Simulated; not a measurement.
# AuEu3O6Co, RPBE: a self-consistent calculation at fixed positions

Program: an electronic-structure code (development build), plane waves with its own PAW datasets. The cell is a crystal's, with a point defect. It was generated, and needn't be a real material.

## Input

Lengths are in Å, energies in eV and positions fractional. Keys for the starting density, mixing and convergence are left out.

```yaml
crystal:
  lattice:
    - [3.746931, -0.027645, 0.003553]
    - [-0.132072, 5.655244, 0.005475]
    - [-1.596045, -0.110788, 6.91642]
  atoms:
    - { symbol: Au, position: [0.997571, 0.99925, 0.000961] }
    - { symbol: Eu, position: [0.389202, 0.474143, 0.238759] }
    - { symbol: Eu, position: [0.609608, 0.521401, 0.762298] }
    - { symbol: O, position: [0.15451, 0.303154, 0.884921] }
    - { symbol: O, position: [0.844885, 0.691907, 0.111671] }
    - { symbol: O, position: [0.486053, 0.743779, 0.475129] }
    - { symbol: O, position: [0.520564, 0.259323, 0.521396] }
    - { symbol: O, position: [0.124822, 0.796101, 0.793362] }
    - { symbol: O, position: [0.866862, 0.202977, 0.208157] }
    - { symbol: Eu, position: [0.008149, 0.001129, 0.497829] }
    - { symbol: Co, position: [0.481637, 0.176604, 0.988375] }
kpoints:
  mp_grid: { grid: [5, 3, 3], shift: [0.0, 0.5, 0.0] }
magnetization:
  spin_polarized: false
scf:
  occupations: { method: fermi_dirac }
  lower_state_search: "off"
hamiltonian:
  pseudopotentials: { kind: paw }
  xc: rpbe
total_charge: -1
basis:
  ecutwfc: 420
```

## Result

- Free energy: -48008.7104 eV per cell, -4364.4282 eV per atom (its zero depends on the PAW datasets)
- Energy extrapolated to zero smearing: -48007.6317 eV per cell
- Valence electrons: 124
- k-points at the start of the run: 23
- Spin: not polarised

Electrons near each atom are the smooth valence density's integral over a sphere (radii in Å: Au 1.40, Eu 1.40, O 0.95, Co 1.39). The spheres may overlap, only waves up to 11 Å⁻¹ are summed, and the values aren't ionic charges.

| Atom | Electrons |
|---|---|
| Au 1 | 18.91 |
| Eu 2 | 15.07 |
| Eu 3 | 15.03 |
| O 4 | 6.12 |
| O 5 | 5.69 |
| O 6 | 5.72 |
| O 7 | 5.73 |
| O 8 | 5.71 |
| O 9 | 5.80 |
| Eu 10 | 14.91 |
| Co 11 | 19.80 |

Long-wave Fourier components of the smooth valence density, as its integral over the cell times exp(-iG·r), in electrons:

| h k l | d, Å | Re | Im |
|---|---|---|---|
| 0 0 1 | 6.918 | 20.7 | 0.80 |
| 0 1 0 | 5.653 | 8.28 | -14.2 |
| 0 1 -1 | 4.414 | 9.98 | -13.0 |
| 0 1 1 | 4.342 | 0.94 | -12.5 |
| 1 0 0 | 3.650 | -4.11 | -1.59 |
| 1 0 -1 | 3.576 | 5.22 | 0.10 |
| 0 0 2 | 3.459 | 18.2 | 2.53 |
| 1 -1 0 | 3.115 | 34.9 | -13.0 |
| 1 -1 -1 | 3.056 | -12.9 | -11.3 |
| 1 1 0 | 3.020 | 28.2 | 10.6 |
| 1 1 -1 | 2.989 | -19.6 | 11.8 |
| 0 1 -2 | 2.973 | 39.8 | -11.8 |
| 1 0 1 | 2.966 | 1.38 | -1.71 |
| 0 1 2 | 2.929 | 44.5 | -9.74 |

This state isn't known to be the ground state.
